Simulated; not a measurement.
# P4Ag8, r2SCAN: a self-consistent calculation at fixed positions

Program: an electronic-structure code (development build), plane waves with its own PAW datasets. The cell is a known structure type with other elements put in, then strained and with its atoms displaced. It was generated, and needn't be a real material.

## Input

Lengths are in Å, energies in eV and positions fractional. Keys for the starting density, mixing and convergence are left out.

```yaml
crystal:
  lattice:
    - [10.653218, -0.07026, -0.103984]
    - [-0.038769, 6.120995, 0.05172]
    - [-0.030439, 0.027438, 3.16254]
  atoms:
    - { symbol: P, position: [0.117059, 0.431321, 0.290688] }
    - { symbol: P, position: [0.887039, 0.607816, 0.717368] }
    - { symbol: P, position: [0.611305, 0.097973, 0.744781] }
    - { symbol: P, position: [0.385298, 0.89987, 0.257795] }
    - { symbol: Ag, position: [0.048469, 0.83836, 0.280661] }
    - { symbol: Ag, position: [0.946656, 0.161696, 0.78131] }
    - { symbol: Ag, position: [0.559434, 0.652871, 0.708157] }
    - { symbol: Ag, position: [0.438383, 0.347399, 0.262727] }
    - { symbol: Ag, position: [0.707072, 0.346089, 0.226549] }
    - { symbol: Ag, position: [0.292339, 0.662017, 0.768121] }
    - { symbol: Ag, position: [0.213169, 0.128195, 0.816103] }
    - { symbol: Ag, position: [0.788326, 0.861717, 0.27263] }
kpoints:
  mp_grid: { grid: [2, 3, 6], shift: [0.0, 0.0, 0.5] }
magnetization:
  spin_polarized: false
scf:
  occupations: { method: fermi_dirac }
  lower_state_search: "off"
hamiltonian:
  pseudopotentials: { kind: paw }
  xc: r2scan
basis:
  ecutwfc: 500
```

## Result

- Free energy: -63863.5019 eV per cell, -5321.9585 eV per atom (its zero depends on the PAW datasets)
- Energy extrapolated to zero smearing: -63863.4371 eV per cell
- Valence electrons: 172
- k-points at the start of the run: 18
- Spin: not polarised

Electrons near each atom are the smooth valence density's integral over a sphere (radii in Å: P 1.39, Ag 1.40). The spheres may overlap, only waves up to 11 Å⁻¹ are summed, and the values aren't ionic charges.

| Atom | Electrons |
|---|---|
| P 1 | 4.29 |
| P 2 | 4.44 |
| P 3 | 4.44 |
| P 4 | 4.53 |
| Ag 5 | 18.15 |
| Ag 6 | 18.05 |
| Ag 7 | 18.08 |
| Ag 8 | 18.07 |
| Ag 9 | 18.22 |
| Ag 10 | 18.29 |
| Ag 11 | 18.10 |
| Ag 12 | 18.22 |

Long-wave Fourier components of the smooth valence density, as its integral over the cell times exp(-iG·r), in electrons:

| h k l | d, Å | Re | Im |
|---|---|---|---|
| 1 0 0 | 10.651 | -0.45 | 0.08 |
| 0 1 0 | 6.120 | 2.36 | 2.04 |
| 1 -1 0 | 5.336 | 33.2 | -1.58 |
| 2 0 0 | 5.325 | -5.30 | 1.30 |
| 1 1 0 | 5.277 | 36.8 | 0.09 |
| 2 -1 0 | 4.043 | -6.47 | 0.87 |
| 2 1 0 | 3.992 | -0.44 | 0.71 |
| 3 0 0 | 3.550 | 6.18 | 1.07 |
| 0 0 1 | 3.162 | 1.38 | -1.29 |
| 3 -1 0 | 3.088 | -2.53 | 1.72 |
| 0 2 0 | 3.060 | -30.3 | -0.01 |
| 3 1 0 | 3.054 | -5.50 | 1.58 |
| 1 0 -1 | 3.047 | -22.7 | -5.48 |
| 1 0 1 | 3.015 | 29.4 | -5.61 |

This state isn't known to be the ground state.
